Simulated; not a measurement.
# Ge3Yb3Ag3, r2SCAN: a self-consistent calculation at fixed positions

Program: an electronic-structure code (development build), plane waves with its own PAW datasets. The cell matches entry 8103393 of the Crystallography Open Database, at 0.979 times its volume per atom.

## Input

Lengths are in Å, energies in eV and positions fractional. Keys for the starting density, mixing and convergence are left out.

```yaml
crystal:
  lattice:
    - [7.003182, 0.0, 0.0]
    - [-3.501591, 6.064936, 0.0]
    - [0.0, 0.0, 4.109816]
  atoms:
    - { symbol: Ge, position: [0.0, 0.0, 0.0] }
    - { symbol: Yb, position: [0.58159, 0.0, 0.0] }
    - { symbol: Yb, position: [0.41841, 0.41841, 0.0] }
    - { symbol: Yb, position: [0.0, 0.58159, 0.0] }
    - { symbol: Ge, position: [0.3333, 0.6667, 0.5] }
    - { symbol: Ge, position: [0.6667, 0.3333, 0.5] }
    - { symbol: Ag, position: [0.25011, 0.0, 0.5] }
    - { symbol: Ag, position: [0.74989, 0.74989, 0.5] }
    - { symbol: Ag, position: [0.0, 0.25011, 0.5] }
kpoints:
  mp_grid: { grid: [3, 3, 5], shift: [0.0, 0.0, 0.0] }
magnetization:
  spin_polarized: false
scf:
  occupations: { method: gaussian, width: 0.0702 }
  lower_state_search: standard
hamiltonian:
  pseudopotentials: { kind: paw }
  xc: r2scan
basis:
  ecutwfc: 500
```

## Result

- Free energy: -77143.0483 eV per cell, -8571.4498 eV per atom (its zero depends on the PAW datasets)
- Energy extrapolated to zero smearing: -77143.0375 eV per cell
- Valence electrons: 171
- k-points at the start of the run: 12
- Spin: not polarised

Electrons near each atom are the smooth valence density's integral over a sphere (radii in Å: Ge 1.40, Yb 1.40, Ag 1.40). The spheres may overlap, only waves up to 11 Å⁻¹ are summed, and the values aren't ionic charges.

| Atom | Electrons |
|---|---|
| Ge 1 | 13.07 |
| Yb 2 | 22.08 |
| Yb 3 | 22.08 |
| Yb 4 | 22.08 |
| Ge 5 | 13.16 |
| Ge 6 | 13.16 |
| Ag 7 | 18.27 |
| Ag 8 | 18.27 |
| Ag 9 | 18.27 |

Long-wave Fourier components of the smooth valence density, as its integral over the cell times exp(-iG·r), in electrons:

| h k l | d, Å | Re | Im |
|---|---|---|---|
| 0 1 0 | 6.065 | 1.03 | 0.00 |
| 1 0 0 | 6.065 | 1.03 | 0.00 |
| 1 -1 0 | 6.065 | 1.01 | 0.00 |
| 0 0 1 | 4.110 | 0.77 | 0.00 |
| 1 1 0 | 3.502 | -4.07 | 4.84 |
| 1 -2 0 | 3.502 | -4.07 | 4.84 |
| 2 -1 0 | 3.502 | -4.07 | -4.84 |
| 0 1 1 | 3.402 | -5.97 | 0.00 |
| 0 1 -1 | 3.402 | -5.97 | 0.00 |
| 1 0 1 | 3.402 | -5.97 | 0.00 |
| 1 0 -1 | 3.402 | -5.97 | 0.00 |
| 1 -1 1 | 3.402 | -5.96 | 0.00 |
| 1 -1 -1 | 3.402 | -5.96 | 0.00 |
| 0 2 0 | 3.033 | 20.8 | 0.00 |

This state isn't known to be the ground state.
